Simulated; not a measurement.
# F12Bi2Ag, PBE: a self-consistent calculation at fixed positions

Program: an electronic-structure code (development build), plane waves with its own PAW datasets. The cell is a slab in vacuum. It was generated, and needn't be a real material.

## Input

Lengths are in Å, energies in eV and positions fractional. Keys for the starting density, mixing and convergence are left out.

```yaml
crystal:
  lattice:
    - [5.371772, 0.0, 0.0]
    - [2.694558, 11.310534, 0.0]
    - [0.0, 0.0, 14.927729]
  atoms:
    - { symbol: F, position: [0.192228, 0.103098, 0.100423] }
    - { symbol: F, position: [0.525126, 0.652449, 0.115141] }
    - { symbol: F, position: [0.837437, 0.02221, 0.235361] }
    - { symbol: F, position: [0.56573, 0.441267, 0.244942] }
    - { symbol: F, position: [0.424369, 0.893235, 0.206552] }
    - { symbol: F, position: [0.294337, 0.85547, 0.012925] }
    - { symbol: F, position: [0.591855, 0.208237, 0.145494] }
    - { symbol: F, position: [0.131415, 0.549364, 0.078138] }
    - { symbol: Bi, position: [0.527141, 0.0393, 0.161161] }
    - { symbol: Bi, position: [0.190856, 0.706036, 0.0556] }
    - { symbol: F, position: [0.649288, 0.398206, 0.019067] }
    - { symbol: F, position: [0.073949, 0.345796, 0.202855] }
    - { symbol: F, position: [0.727067, 0.982707, 0.065099] }
    - { symbol: F, position: [0.001555, 0.765703, 0.171557] }
    - { symbol: Ag, position: [0.369805, 0.373517, 0.109862] }
kpoints:
  mp_grid: { grid: [4, 2, 1], shift: [0.0, 0.5, 0.0] }
magnetization:
  spin_polarized: false
scf:
  occupations: { method: fermi_dirac }
  lower_state_search: "off"
hamiltonian:
  pseudopotentials: { kind: paw }
  xc: pbe
basis:
  ecutwfc: 420
```

## Result

- Free energy: -42070.1457 eV per cell, -2804.6764 eV per atom (its zero depends on the PAW datasets)
- Energy extrapolated to zero smearing: -42069.9797 eV per cell
- Valence electrons: 133
- k-points at the start of the run: 4
- Spin: not polarised

Electrons near each atom are the smooth valence density's integral over a sphere (radii in Å: F 0.96, Bi 1.40, Ag 1.40). The spheres may overlap, only waves up to 11 Å⁻¹ are summed, and the values aren't ionic charges.

| Atom | Electrons |
|---|---|
| F 1 | 6.63 |
| F 2 | 6.68 |
| F 3 | 6.64 |
| F 4 | 6.40 |
| F 5 | 6.61 |
| F 6 | 6.64 |
| F 7 | 6.67 |
| F 8 | 6.71 |
| Bi 9 | 13.39 |
| Bi 10 | 13.10 |
| F 11 | 6.53 |
| F 12 | 6.47 |
| F 13 | 6.78 |
| F 14 | 6.64 |
| Ag 15 | 17.76 |

Long-wave Fourier components of the smooth valence density, as the integral over the cell of the density times exp(-iG·r), in electrons:

| h k l | d, Å | Re | Im |
|---|---|---|---|
| 0 0 1 | 14.928 | 84.7 | -84.0 |
| 0 1 0 | 11.310 | 1.70 | -1.95 |
| 0 1 1 | 9.015 | -11.0 | -1.56 |
| 0 1 -1 | 9.015 | 4.46 | 9.16 |
| 0 0 2 | 7.464 | 1.72 | -84.5 |
| 0 1 2 | 6.230 | -16.2 | 11.9 |
| 0 1 -2 | 6.230 | -6.23 | 13.3 |
| 0 2 0 | 5.655 | 9.76 | 15.8 |
| 0 2 1 | 5.288 | 9.50 | -2.81 |
| 0 2 -1 | 5.288 | -8.49 | 16.6 |
| 1 1 0 | 5.227 | 9.98 | 28.5 |
| 1 0 0 | 5.226 | -25.6 | -18.9 |
| 0 0 3 | 4.976 | -28.0 | -33.3 |
| 1 1 1 | 4.934 | 28.7 | 21.0 |

This state isn't known to be the ground state.
